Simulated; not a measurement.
# La4Se6, PBE: a self-consistent calculation at fixed positions

Program: an electronic-structure code (development build), plane waves with its own PAW datasets. The cell is a known structure type with other elements put in, then strained and with its atoms displaced. It was generated, and needn't be a real material.

## Input

Lengths are in Å, energies in eV and positions fractional. Keys for the starting density, mixing and convergence are left out.

```yaml
crystal:
  lattice:
    - [7.422869, 0.003068, 0.002566]
    - [-3.708777, 6.411296, -0.003973]
    - [-3.708244, 2.133283, 6.6538]
  atoms:
    - { symbol: La, position: [0.347018, 0.656643, 0.047009] }
    - { symbol: La, position: [0.148841, 0.853191, 0.442387] }
    - { symbol: La, position: [0.656632, 0.360478, 0.951087] }
    - { symbol: La, position: [0.858041, 0.15608, 0.549707] }
    - { symbol: Se, position: [0.544316, 0.730548, 0.754871] }
    - { symbol: Se, position: [0.239943, 0.058906, 0.73602] }
    - { symbol: Se, position: [0.941682, 0.447038, 0.752388] }
    - { symbol: Se, position: [0.448046, 0.255841, 0.244198] }
    - { symbol: Se, position: [0.744854, 0.939719, 0.252414] }
    - { symbol: Se, position: [0.049023, 0.548762, 0.246453] }
kpoints:
  mp_grid: { grid: [3, 3, 3], shift: [0.5, 0.0, 0.5] }
magnetization:
  spin_polarized: false
scf:
  occupations: { method: fermi_dirac }
  lower_state_search: "off"
hamiltonian:
  pseudopotentials: { kind: paw }
  xc: pbe
basis:
  ecutwfc: 420
```

## Result

- Free energy: -57834.0837 eV per cell, -5783.4084 eV per atom (its zero depends on the PAW datasets)
- Energy extrapolated to zero smearing: -57834.0837 eV per cell
- Valence electrons: 140
- k-points at the start of the run: 14
- Spin: not polarised

Electrons near each atom are the smooth valence density's integral over a sphere (radii in Å: La 1.40, Se 1.40). The spheres may overlap, only waves up to 11 Å⁻¹ are summed, and the values aren't ionic charges.

| Atom | Electrons |
|---|---|
| La 1 | 8.19 |
| La 2 | 8.18 |
| La 3 | 8.23 |
| La 4 | 8.20 |
| Se 5 | 15.15 |
| Se 6 | 15.15 |
| Se 7 | 15.15 |
| Se 8 | 15.14 |
| Se 9 | 15.15 |
| Se 10 | 15.18 |

Long-wave Fourier components of the smooth valence density, as its integral over the cell times exp(-iG·r), in electrons:

| h k l | d, Å | Re | Im |
|---|---|---|---|
| 0 0 1 | 6.656 | 0.23 | -0.34 |
| 1 0 0 | 6.118 | 0.89 | 0.07 |
| 1 -1 -1 | 6.112 | -1.20 | -1.31 |
| 0 1 0 | 6.107 | -3.15 | -0.12 |
| 1 -1 0 | 5.404 | -16.3 | -0.43 |
| 1 0 -1 | 5.404 | -20.1 | 0.38 |
| 0 1 1 | 5.394 | -20.2 | -0.55 |
| 1 0 1 | 3.943 | -9.72 | 1.70 |
| 0 1 -1 | 3.941 | -12.4 | 2.36 |
| 1 -1 -2 | 3.939 | -8.38 | 0.74 |
| 2 -1 -1 | 3.711 | -15.7 | -1.06 |
| 1 1 0 | 3.706 | -12.1 | -2.93 |
| 1 -2 -1 | 3.703 | -14.3 | 1.74 |
| 1 -1 1 | 3.393 | -1.06 | 2.05 |

This state isn't known to be the ground state.
